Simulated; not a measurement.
# Eu2P4, r2SCAN: a self-consistent calculation at fixed positions

Program: an electronic-structure code (development build), plane waves with its own PAW datasets. The cell is a known structure type with other elements put in, at an estimated volume. It was generated, and needn't be a real material.

## Input

Lengths are in Å, energies in eV and positions fractional. Keys for the starting density, mixing and convergence are left out.

```yaml
crystal:
  lattice:
    - [4.0326928, 0.0, 0.0]
    - [0.0, 4.0326928, 0.0]
    - [0.0, 0.0, 8.23730508]
  atoms:
    - { symbol: Eu, position: [0.0, 0.5, 0.28] }
    - { symbol: Eu, position: [0.5, 0.0, 0.72] }
    - { symbol: P, position: [0.0, 0.5, 0.644] }
    - { symbol: P, position: [0.5, 0.0, 0.356] }
    - { symbol: P, position: [0.0, 0.0, 0.0] }
    - { symbol: P, position: [0.5, 0.5, 0.0] }
kpoints:
  mp_grid: { grid: [5, 5, 3], shift: [0.0, 0.0, 0.5] }
magnetization:
  spin_polarized: false
scf:
  occupations: { method: methfessel_paxton, width: 0.0594 }
hamiltonian:
  pseudopotentials: { kind: paw }
  xc: r2scan
basis:
  ecutwfc: 500
```

## Result

- Free energy: -20586.3388 eV per cell, -3431.0565 eV per atom (its zero depends on the PAW datasets)
- Energy extrapolated to zero smearing: -20586.3391 eV per cell
- Valence electrons: 54
- k-points at the start of the run: 38 (the crystal's symmetry wasn't imposed)
- Spin: not polarised

Electrons near each atom are the smooth valence density's integral over a sphere (radii in Å: Eu 1.40, P 1.39). The spheres may overlap, only waves up to 11 Å⁻¹ are summed, and the values aren't ionic charges.

| Atom | Electrons |
|---|---|
| Eu 1 | 14.68 |
| Eu 2 | 14.68 |
| P 3 | 4.34 |
| P 4 | 4.34 |
| P 5 | 4.17 |
| P 6 | 4.16 |

Long-wave Fourier components of the smooth valence density, as its integral over the cell times exp(-iG·r), in electrons:

| h k l | d, Å | Re | Im |
|---|---|---|---|
| 0 0 1 | 8.237 | -2.52 | 0.00 |
| 0 0 2 | 4.119 | -18.2 | 0.00 |
| 0 1 0 | 4.033 | 0.02 | -0.01 |
| 1 0 0 | 4.033 | 0.02 | -0.01 |
| 0 1 1 | 3.622 | 0.00 | 17.8 |
| 0 1 -1 | 3.622 | 0.02 | -17.8 |
| 1 0 1 | 3.622 | 0.02 | -17.8 |
| 1 0 -1 | 3.622 | 0.00 | 17.8 |
| 0 1 2 | 2.881 | 0.00 | -3.57 |
| 0 1 -2 | 2.881 | 0.01 | 3.58 |
| 1 0 2 | 2.881 | 0.01 | 3.58 |
| 1 0 -2 | 2.881 | 0.00 | -3.57 |
| 1 1 0 | 2.852 | -18.1 | -0.02 |
| 1 -1 0 | 2.852 | -18.1 | 0.00 |

This state isn't known to be the ground state.
